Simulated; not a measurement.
# Ti2Gd, r2SCAN: a self-consistent calculation at fixed positions

Program: an electronic-structure code (development build), plane waves with its own PAW datasets. The cell is a known structure type with other elements put in, at an estimated volume. It was generated, and needn't be a real material.

## Input

Lengths are in Å, energies in eV and positions fractional. Keys for the starting density, mixing and convergence are left out.

```yaml
crystal:
  lattice:
    - [0.0, 4.08089635, 0.0]
    - [4.08089635, 0.0, 0.0]
    - [2.04044768, 2.04044768, -4.92887455]
  atoms:
    - { symbol: Ti, position: [0.75, 0.25, 0.5], spin: 1.0 }
    - { symbol: Ti, position: [0.25, 0.75, 0.5], spin: 1.0 }
    - { symbol: Gd, position: [0.0, 0.0, 0.0], spin: 7.0 }
kpoints:
  mp_grid: { grid: [5, 5, 4], shift: [0.0, 0.0, 0.5] }
magnetization:
  spin_polarized: true
scf:
  occupations: { method: fermi_dirac }
  lower_state_search: "off"
hamiltonian:
  pseudopotentials: { kind: paw }
  xc: r2scan
basis:
  ecutwfc: 500
```

## Result

- Free energy: -14352.6834 eV per cell, -4784.2278 eV per atom (its zero depends on the PAW datasets)
- Energy extrapolated to zero smearing: -14352.6262 eV per cell
- Valence electrons: 42
- k-points at the start of the run: 30
- Spin: collinear
- Total spin moment of the cell: about 12.4 μB

Electrons near each atom are the smooth valence density's integral over a sphere (radii in Å: Ti 1.40, Gd 1.40). The spheres may overlap, only waves up to 11 Å⁻¹ are summed, and the values aren't ionic charges. The spin moments are the program's own, from other spheres that don't overlap.

| Atom | Electrons | Spin moment, μB |
|---|---|---|
| Ti 1 | 10.72 | 1.55 |
| Ti 2 | 10.72 | 1.55 |
| Gd 3 | 15.73 | 7.64 |

Long-wave Fourier components of the smooth valence density, as its integral over the cell times exp(-iG·r), in electrons:

| h k l | d, Å | Re | Im |
|---|---|---|---|
| 0 0 1 | 4.929 | -5.29 | 0.00 |
| 0 1 0 | 3.771 | 12.2 | 0.00 |
| 0 1 1 | 3.771 | 12.2 | 0.00 |
| 1 0 0 | 3.771 | 12.2 | 0.00 |
| 1 0 1 | 3.771 | 12.2 | 0.00 |
| 1 1 1 | 2.886 | -3.75 | 0.00 |
| 1 -1 0 | 2.886 | -3.75 | 0.00 |
| 0 1 2 | 2.559 | 8.80 | 0.00 |
| 0 1 -1 | 2.559 | 8.80 | 0.00 |
| 1 0 2 | 2.559 | 8.80 | 0.00 |
| 1 0 -1 | 2.559 | 8.80 | 0.00 |
| 1 1 0 | 2.490 | 21.0 | 0.00 |
| 1 1 2 | 2.490 | 21.0 | 0.00 |
| 1 -1 1 | 2.490 | 21.0 | 0.00 |

This state isn't known to be the ground state.
